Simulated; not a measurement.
# As2Ca6, r2SCAN: a self-consistent calculation at fixed positions

Program: an electronic-structure code (development build), plane waves with its own PAW datasets. The cell is a known structure type with other elements put in, then strained and with its atoms displaced. It was generated, and needn't be a real material.

## Input

Lengths are in Å, energies in eV and positions fractional. Keys for the starting density, mixing and convergence are left out.

```yaml
crystal:
  lattice:
    - [5.223266, -0.014219, -0.002564]
    - [-2.623946, 4.454324, -0.045384]
    - [-0.004479, -0.094139, 8.930966]
  atoms:
    - { symbol: As, position: [0.320541, 0.682004, 0.255361] }
    - { symbol: As, position: [0.676141, 0.329187, 0.748348] }
    - { symbol: Ca, position: [0.98569, 0.983135, 0.252736] }
    - { symbol: Ca, position: [0.01524, 0.004548, 0.745673] }
    - { symbol: Ca, position: [0.329431, 0.67389, 0.576513] }
    - { symbol: Ca, position: [0.686335, 0.336483, 0.077473] }
    - { symbol: Ca, position: [0.323908, 0.679172, 0.915403] }
    - { symbol: Ca, position: [0.656025, 0.329087, 0.414018] }
kpoints:
  mp_grid: { grid: [4, 4, 2], shift: [0.5, 0.5, 0.5] }
magnetization:
  spin_polarized: false
scf:
  occupations: { method: gaussian, width: 0.07 }
  lower_state_search: "off"
hamiltonian:
  pseudopotentials: { kind: paw }
  xc: r2scan
basis:
  ecutwfc: 500
```

## Result

- Free energy: -20662.2370 eV per cell, -2582.7796 eV per atom (its zero depends on the PAW datasets)
- Energy extrapolated to zero smearing: -20662.2299 eV per cell
- Valence electrons: 90
- k-points at the start of the run: 16
- Spin: not polarised

Electrons near each atom are the smooth valence density's integral over a sphere (radii in Å: As 1.40, Ca 1.40). The spheres may overlap, only waves up to 11 Å⁻¹ are summed, and the values aren't ionic charges.

| Atom | Electrons |
|---|---|
| As 1 | 14.13 |
| As 2 | 14.12 |
| Ca 3 | 8.52 |
| Ca 4 | 8.51 |
| Ca 5 | 8.54 |
| Ca 6 | 8.53 |
| Ca 7 | 8.52 |
| Ca 8 | 8.54 |

Long-wave Fourier components of the smooth valence density, as its integral over the cell times exp(-iG·r), in electrons:

| h k l | d, Å | Re | Im |
|---|---|---|---|
| 0 0 1 | 8.930 | -1.02 | -0.12 |
| 1 -1 0 | 4.515 | -16.6 | -1.88 |
| 1 0 0 | 4.493 | -9.77 | -0.31 |
| 0 0 2 | 4.465 | -23.7 | 1.24 |
| 0 1 0 | 4.446 | -9.97 | 1.37 |
| 1 -1 1 | 4.045 | 7.18 | 0.18 |
| 1 0 -1 | 4.032 | 9.52 | 1.12 |
| 0 1 -1 | 4.014 | -10.6 | -0.01 |
| 1 -1 -1 | 4.013 | -9.21 | -0.73 |
| 1 0 1 | 3.995 | -7.30 | 0.92 |
| 0 1 1 | 3.947 | 10.3 | -0.68 |
| 1 -1 2 | 3.190 | -5.66 | 0.55 |
| 1 0 -2 | 3.186 | -9.26 | 1.25 |
| 0 1 -2 | 3.184 | -7.06 | -0.22 |

This state isn't known to be the ground state.
